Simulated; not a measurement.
# Si2DyIr2, PBE with spin-orbit coupling: a self-consistent calculation at fixed positions

Program: an electronic-structure code (development build), plane waves with its own PAW datasets. The cell is strained, with displaced atoms. It was generated, and needn't be a real material.

## Input

Lengths are in Å, energies in eV and positions fractional. Keys for the starting density, mixing and convergence are left out.

```yaml
crystal:
  lattice:
    - [-0.034307, 4.084834, 0.08955]
    - [3.911082, -0.034307, -0.10557]
    - [2.067669, 1.9156, -4.828121]
  atoms:
    - { symbol: Si, position: [0.388824, 0.374805, 0.221865] }
    - { symbol: Si, position: [0.609376, 0.668182, 0.78854] }
    - { symbol: Dy, position: [0.977123, 0.038143, 0.0172], spin: 5, spin_axis: [0.36984, 0.34264, -0.8636] }
    - { symbol: Ir, position: [0.702189, 0.209863, 0.52992], spin: 1, spin_axis: [0.36984, 0.34264, -0.8636] }
    - { symbol: Ir, position: [0.254667, 0.68346, 0.510827], spin: 1, spin_axis: [0.36984, 0.34264, -0.8636] }
kpoints:
  mp_grid: { grid: [5, 5, 4], shift: [0.5, 0.0, 0.5] }
magnetization:
  noncollinear: true
  spin_orbit: true
scf:
  occupations: { method: fermi_dirac }
hamiltonian:
  pseudopotentials: { kind: paw_fr }
  xc: pbe
basis:
  ecutwfc: 420
```

## Result

- Free energy: -35825.8562 eV per cell, -7165.1712 eV per atom (its zero depends on the PAW datasets)
- Energy extrapolated to zero smearing: -35825.7660 eV per cell
- Valence electrons: 62
- k-points at the start of the run: 100
- Spin: spinor wavefunctions
- Total spin moment of the cell: about (-2.1, 0.2, -4.2) μB

Electrons near each atom are the smooth valence density's integral over a sphere (radii in Å: Si 1.40, Dy 1.40, Ir 1.40). The spheres may overlap, only waves up to 11 Å⁻¹ are summed, and the values aren't ionic charges. The spin moments are the program's own, under a smooth weight round each atom that overlaps its neighbours', so an atom can show some of a neighbour's spin and they needn't add up to the total.

| Atom | Electrons | Spin moment (x, y, z), μB |
|---|---|---|
| Si 1 | 4.28 | 0.00, 0.00, 0.00 |
| Si 2 | 4.91 | 0.00, 0.00, 0.00 |
| Dy 3 | 17.97 | -1.99, 0.19, -4.01 |
| Ir 4 | 16.54 | -0.01, 0.00, -0.01 |
| Ir 5 | 16.33 | -0.01, 0.00, -0.01 |

Long-wave Fourier components of the smooth valence density, as its integral over the cell times exp(-iG·r), in electrons:

| h k l | d, Å | Re | Im |
|---|---|---|---|
| 0 0 1 | 4.811 | -9.87 | 1.72 |
| 1 0 0 | 3.818 | 7.64 | 1.55 |
| 1 0 1 | 3.699 | 14.1 | 0.59 |
| 0 1 1 | 3.689 | 13.6 | -3.67 |
| 0 1 0 | 3.554 | 9.93 | -3.72 |
| 1 -1 0 | 2.844 | -4.91 | 8.51 |
| 1 1 1 | 2.801 | -4.07 | -9.07 |
| 1 0 -1 | 2.578 | 15.0 | 3.77 |
| 0 1 2 | 2.546 | 6.75 | -5.21 |
| 1 -1 -1 | 2.526 | 25.7 | 4.09 |
| 1 0 2 | 2.470 | 10.4 | -0.70 |
| 1 1 2 | 2.429 | 25.6 | 0.03 |
| 0 1 -1 | 2.417 | 11.2 | -1.35 |
| 1 1 0 | 2.412 | 24.0 | 6.01 |

This state isn't known to be the ground state. An open f shell has many self-consistent states, and a run often ends in a higher one.
